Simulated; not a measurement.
# O6V2Sm2, PBE: a self-consistent calculation at fixed positions

Program: an electronic-structure code (development build), plane waves with its own PAW datasets. The cell is strained, with displaced atoms. It was generated, and needn't be a real material.

## Input

Lengths are in Å, energies in eV and positions fractional. Keys for the starting density, mixing and convergence are left out.

```yaml
crystal:
  lattice:
    - [7.756545, -0.151582, 0.252398]
    - [-0.075791, 3.890764, -0.066405]
    - [0.126199, -0.066405, 3.772109]
  atoms:
    - { symbol: O, position: [0.228234, 0.491455, 0.041301] }
    - { symbol: O, position: [0.749405, 0.427888, 0.006615] }
    - { symbol: O, position: [0.003242, 0.456607, 0.471044] }
    - { symbol: O, position: [0.508749, 0.57174, 0.537478] }
    - { symbol: O, position: [0.282446, 0.982307, 0.496243] }
    - { symbol: O, position: [0.774272, 0.995958, 0.491285] }
    - { symbol: V, position: [0.27832, 0.530096, 0.513936] }
    - { symbol: V, position: [0.77849, 0.496773, 0.481476] }
    - { symbol: Sm, position: [0.023704, 0.96367, 0.967604] }
    - { symbol: Sm, position: [0.512702, 0.045299, 0.991437] }
kpoints:
  mp_grid: { grid: [3, 5, 5], shift: [0.5, 0.0, 0.0] }
magnetization:
  spin_polarized: false
scf:
  occupations: { method: fermi_dirac }
  lower_state_search: "off"
hamiltonian:
  pseudopotentials: { kind: paw }
  xc: pbe
basis:
  ecutwfc: 420
```

## Result

- Free energy: -25720.8785 eV per cell, -2572.0879 eV per atom (its zero depends on the PAW datasets)
- Energy extrapolated to zero smearing: -25720.1509 eV per cell
- Valence electrons: 94
- k-points at the start of the run: 38
- Spin: not polarised

Electrons near each atom are the smooth valence density's integral over a sphere (radii in Å: O 0.95, V 1.40, Sm 1.40). The spheres may overlap, only waves up to 11 Å⁻¹ are summed, and the values aren't ionic charges.

| Atom | Electrons |
|---|---|
| O 1 | 5.75 |
| O 2 | 5.77 |
| O 3 | 5.76 |
| O 4 | 5.75 |
| O 5 | 5.77 |
| O 6 | 5.72 |
| V 7 | 13.81 |
| V 8 | 13.75 |
| Sm 9 | 13.68 |
| Sm 10 | 13.72 |

Long-wave Fourier components of the smooth valence density, as the integral over the cell of the density times exp(-iG·r), in electrons:

| h k l | d, Å | Re | Im |
|---|---|---|---|
| 1 0 0 | 7.740 | 0.38 | -0.66 |
| 0 1 0 | 3.887 | -7.36 | 0.08 |
| 2 0 0 | 3.870 | -6.65 | 3.28 |
| 0 0 1 | 3.764 | -8.14 | 0.81 |
| 1 -1 0 | 3.527 | -5.80 | -1.61 |
| 1 0 1 | 3.475 | 1.68 | -1.70 |
| 1 1 0 | 3.423 | 3.38 | 0.67 |
| 1 0 -1 | 3.302 | -0.55 | 0.47 |
| 2 -1 0 | 2.795 | 22.2 | -4.78 |
| 2 0 1 | 2.791 | 22.1 | -8.63 |
| 0 1 -1 | 2.749 | 23.1 | -8.13 |
| 2 1 0 | 2.693 | 20.6 | -3.58 |
| 0 1 1 | 2.661 | 20.0 | -2.10 |
| 1 -1 1 | 2.653 | -0.34 | -4.18 |

This state isn't known to be the ground state. Spin polarisation was switched off, and a magnetic state may lie much lower.
